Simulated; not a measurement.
# Br4Yb4O4, r2SCAN +U: a self-consistent calculation at fixed positions

Program: an electronic-structure code (development build), plane waves with its own PAW datasets. The cell is strained, with displaced atoms. It was generated, and needn't be a real material.

## Input

Lengths are in Å, energies in eV and positions fractional. Keys for the starting density, mixing and convergence are left out.

```yaml
crystal:
  lattice:
    - [7.804236, 0.15217, 0.123673]
    - [0.076085, 3.834889, -0.022312]
    - [0.135757, -0.048984, 8.627304]
  atoms:
    - { symbol: Br, position: [0.94519, 0.499415, 0.686294] }
    - { symbol: Br, position: [0.503134, 0.488087, 0.656151] }
    - { symbol: Br, position: [0.246384, 0.003954, 0.335766] }
    - { symbol: Br, position: [0.76739, 0.016142, 0.325328] }
    - { symbol: Yb, position: [0.978182, 0.461128, 0.138824] }
    - { symbol: Yb, position: [0.494059, 0.517637, 0.131903] }
    - { symbol: Yb, position: [0.257136, 0.005793, 0.870129] }
    - { symbol: Yb, position: [0.753865, 0.021579, 0.839564] }
    - { symbol: O, position: [0.990072, 0.040202, 0.993984] }
    - { symbol: O, position: [0.500394, 0.024054, 0.002897] }
    - { symbol: O, position: [0.230389, 0.44796, 0.982404] }
    - { symbol: O, position: [0.697449, 0.529492, 0.964527] }
kpoints:
  mp_grid: { grid: [3, 5, 2], shift: [0.5, 0.5, 0.5] }
magnetization:
  spin_polarized: false
scf:
  occupations: { method: fermi_dirac }
hamiltonian:
  pseudopotentials: { kind: paw }
  xc: r2scan
  hubbard:
    projectors: all-electron-ortho-atomic
    sites: [{ species: Yb, l: f, u_eff: 5.5 }]
basis:
  ecutwfc: 500
```

## Result

- Free energy: -68683.3240 eV per cell, -5723.6103 eV per atom (its zero depends on the PAW datasets)
- Energy extrapolated to zero smearing: -68683.0900 eV per cell
- Valence electrons: 148
- k-points at the start of the run: 15
- Spin: not polarised

Electrons near each atom are the smooth valence density's integral over a sphere (radii in Å: Br 1.40, Yb 1.40, O 0.95). The spheres may overlap, only waves up to 11 Å⁻¹ are summed, and the values aren't ionic charges.

| Atom | Electrons |
|---|---|
| Br 1 | 6.17 |
| Br 2 | 6.08 |
| Br 3 | 6.07 |
| Br 4 | 6.11 |
| Yb 5 | 22.09 |
| Yb 6 | 22.12 |
| Yb 7 | 22.26 |
| Yb 8 | 22.09 |
| O 9 | 5.72 |
| O 10 | 5.69 |
| O 11 | 5.74 |
| O 12 | 5.68 |

Eigenvalues of the Hubbard occupation matrices (for one spin):

- Yb 5 4f: 0.75 1.00 1.00 1.00 1.00 1.00 1.00
- Yb 6 4f: 0.73 0.99 1.00 1.00 1.00 1.00 1.00
- Yb 7 4f: 0.71 0.99 1.00 1.00 1.00 1.00 1.00
- Yb 8 4f: 0.71 0.99 1.00 1.00 1.00 1.00 1.00

Long-wave Fourier components of the smooth valence density, as the integral over the cell of the density times exp(-iG·r), in electrons:

| h k l | d, Å | Re | Im |
|---|---|---|---|
| 0 0 1 | 8.624 | 68.3 | 3.69 |
| 1 0 0 | 7.797 | -1.39 | 4.50 |
| 1 0 1 | 5.878 | -4.74 | -3.54 |
| 1 0 -1 | 5.694 | 1.61 | -1.07 |
| 0 0 2 | 4.312 | -3.48 | 2.40 |
| 2 0 0 | 3.898 | -0.27 | 8.53 |
| 0 1 0 | 3.833 | 0.61 | -9.23 |
| 1 0 2 | 3.825 | -0.07 | -7.54 |
| 1 0 -2 | 3.723 | -7.86 | -10.2 |
| 2 0 1 | 3.596 | 5.14 | -42.6 |
| 0 1 -1 | 3.518 | -1.74 | -45.0 |
| 2 0 -1 | 3.510 | 0.98 | 44.0 |
| 1 1 0 | 3.495 | 2.14 | -9.79 |
| 0 1 1 | 3.486 | -0.75 | 33.9 |

This state isn't known to be the ground state.
